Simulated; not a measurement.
# SiK2F6, PBE: a self-consistent calculation at fixed positions

Program: an electronic-structure code (development build), plane waves with its own PAW datasets. The cell is a known structure type with other elements put in, at an estimated volume. It was generated, and needn't be a real material.

## Input

Lengths are in Å, energies in eV and positions fractional. Keys for the starting density, mixing and convergence are left out.

```yaml
crystal:
  lattice:
    - [0.0, 4.293886, 4.293886]
    - [4.293886, 0.0, 4.293886]
    - [4.293886, 4.293886, 0.0]
  atoms:
    - { symbol: Si, position: [0.0, 0.0, 0.0] }
    - { symbol: K, position: [0.25, 0.25, 0.25] }
    - { symbol: K, position: [0.75, 0.75, 0.75] }
    - { symbol: F, position: [0.79, 0.21, 0.21] }
    - { symbol: F, position: [0.21, 0.79, 0.21] }
    - { symbol: F, position: [0.21, 0.79, 0.79] }
    - { symbol: F, position: [0.79, 0.21, 0.79] }
    - { symbol: F, position: [0.21, 0.21, 0.79] }
    - { symbol: F, position: [0.79, 0.79, 0.21] }
kpoints:
  mp_grid: { grid: [4, 4, 4], shift: [0.0, 0.0, 0.0] }
magnetization:
  spin_polarized: false
scf:
  occupations: { method: cold, width: 0.2205 }
  lower_state_search: "off"
hamiltonian:
  pseudopotentials: { kind: paw }
  xc: pbe
total_charge: 1
basis:
  ecutwfc: 420
```

## Result

- Free energy: -8571.7514 eV per cell, -952.4168 eV per atom (its zero depends on the PAW datasets)
- Energy extrapolated to zero smearing: -8571.7381 eV per cell
- Valence electrons: 63
- k-points at the start of the run: 8
- Spin: not polarised

Electrons near each atom are the smooth valence density's integral over a sphere (radii in Å: Si 1.40, K 1.40, F 0.96). The spheres may overlap, only waves up to 11 Å⁻¹ are summed, and the values aren't ionic charges.

| Atom | Electrons |
|---|---|
| Si 1 | 5.59 |
| K 2 | 7.76 |
| K 3 | 7.76 |
| F 4 | 6.64 |
| F 5 | 6.64 |
| F 6 | 6.64 |
| F 7 | 6.64 |
| F 8 | 6.64 |
| F 9 | 6.64 |

Long-wave Fourier components of the smooth valence density, as its integral over the cell times exp(-iG·r), in electrons:

| h k l | d, Å | Re | Im |
|---|---|---|---|
| 0 0 1 | 4.958 | 11.6 | 0.00 |
| 0 1 0 | 4.958 | 11.6 | 0.00 |
| 1 0 0 | 4.958 | 11.6 | 0.00 |
| 1 1 1 | 4.958 | 11.6 | 0.00 |
| 0 1 1 | 4.294 | 2.85 | 0.00 |
| 1 0 1 | 4.294 | 2.85 | 0.00 |
| 1 1 0 | 4.294 | 2.85 | 0.00 |
| 0 1 -1 | 3.036 | 2.87 | 0.00 |
| 1 0 -1 | 3.036 | 2.87 | 0.00 |
| 1 1 2 | 3.036 | 2.87 | 0.00 |
| 1 -1 0 | 3.036 | 2.87 | 0.00 |
| 1 2 1 | 3.036 | 2.87 | 0.00 |
| 2 1 1 | 3.036 | 2.87 | 0.00 |
| 0 1 2 | 2.589 | -1.39 | 0.00 |

This state isn't known to be the ground state.
